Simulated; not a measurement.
# Ni6FeO8, PBE: a self-consistent calculation at fixed positions

Program: an electronic-structure code (development build), plane waves with its own PAW datasets. The cell is a known structure type with other elements put in, at an estimated volume. It was generated, and needn't be a real material.

## Input

Lengths are in Å, energies in eV and positions fractional. Keys for the starting density, mixing and convergence are left out.

```yaml
crystal:
  lattice:
    - [0.0, 4.105553, 4.105553]
    - [4.105553, 0.0, 4.105553]
    - [4.105553, 4.105553, 0.0]
  atoms:
    - { symbol: Ni, position: [0.5, 0.0, 0.0] }
    - { symbol: Ni, position: [0.5, 0.0, 0.5] }
    - { symbol: Ni, position: [0.0, 0.5, 0.5] }
    - { symbol: Ni, position: [0.0, 0.5, 0.0] }
    - { symbol: Ni, position: [0.5, 0.5, 0.0] }
    - { symbol: Ni, position: [0.0, 0.0, 0.5] }
    - { symbol: Fe, position: [0.0, 0.0, 0.0] }
    - { symbol: O, position: [0.25, 0.25, 0.25] }
    - { symbol: O, position: [0.75, 0.75, 0.75] }
    - { symbol: O, position: [0.769, 0.231, 0.231] }
    - { symbol: O, position: [0.231, 0.769, 0.231] }
    - { symbol: O, position: [0.231, 0.769, 0.769] }
    - { symbol: O, position: [0.769, 0.231, 0.769] }
    - { symbol: O, position: [0.231, 0.231, 0.769] }
    - { symbol: O, position: [0.769, 0.769, 0.231] }
kpoints:
  mp_grid: { grid: [4, 4, 4], shift: [0.0, 0.0, 0.0] }
magnetization:
  spin_polarized: false
scf:
  occupations: { method: cold, width: 0.1239 }
  lower_state_search: "off"
hamiltonian:
  pseudopotentials: { kind: paw }
  xc: pbe
basis:
  ecutwfc: 420
```

## Result

- Free energy: -44047.6839 eV per cell, -2936.5123 eV per atom (its zero depends on the PAW datasets)
- Energy extrapolated to zero smearing: -44047.6642 eV per cell
- Valence electrons: 172
- k-points at the start of the run: 8
- Spin: not polarised

Electrons near each atom are the smooth valence density's integral over a sphere (radii in Å: Ni 1.38, Fe 1.40, O 0.95). The spheres may overlap, only waves up to 11 Å⁻¹ are summed, and the values aren't ionic charges.

| Atom | Electrons |
|---|---|
| Ni 1 | 17.86 |
| Ni 2 | 17.86 |
| Ni 3 | 17.86 |
| Ni 4 | 17.86 |
| Ni 5 | 17.86 |
| Ni 6 | 17.86 |
| Fe 7 | 17.32 |
| O 8 | 5.65 |
| O 9 | 5.65 |
| O 10 | 5.66 |
| O 11 | 5.66 |
| O 12 | 5.66 |
| O 13 | 5.66 |
| O 14 | 5.66 |
| O 15 | 5.66 |

Long-wave Fourier components of the smooth valence density, as its integral over the cell times exp(-iG·r), in electrons:

| h k l | d, Å | Re | Im |
|---|---|---|---|
| 0 0 1 | 4.741 | 17.4 | 0.00 |
| 0 1 0 | 4.741 | 17.4 | 0.00 |
| 1 0 0 | 4.741 | 17.4 | 0.00 |
| 1 1 1 | 4.741 | 17.4 | 0.00 |
| 0 1 1 | 4.106 | -16.9 | 0.00 |
| 1 0 1 | 4.106 | -16.9 | 0.00 |
| 1 1 0 | 4.106 | -16.9 | 0.00 |
| 0 1 -1 | 2.903 | -15.0 | 0.00 |
| 1 0 -1 | 2.903 | -15.0 | 0.00 |
| 1 1 2 | 2.903 | -15.0 | 0.00 |
| 1 2 1 | 2.903 | -15.0 | 0.00 |
| 1 -1 0 | 2.903 | -15.0 | 0.00 |
| 2 1 1 | 2.903 | -15.0 | 0.00 |
| 0 1 2 | 2.476 | 9.21 | 0.00 |

This state isn't known to be the ground state.
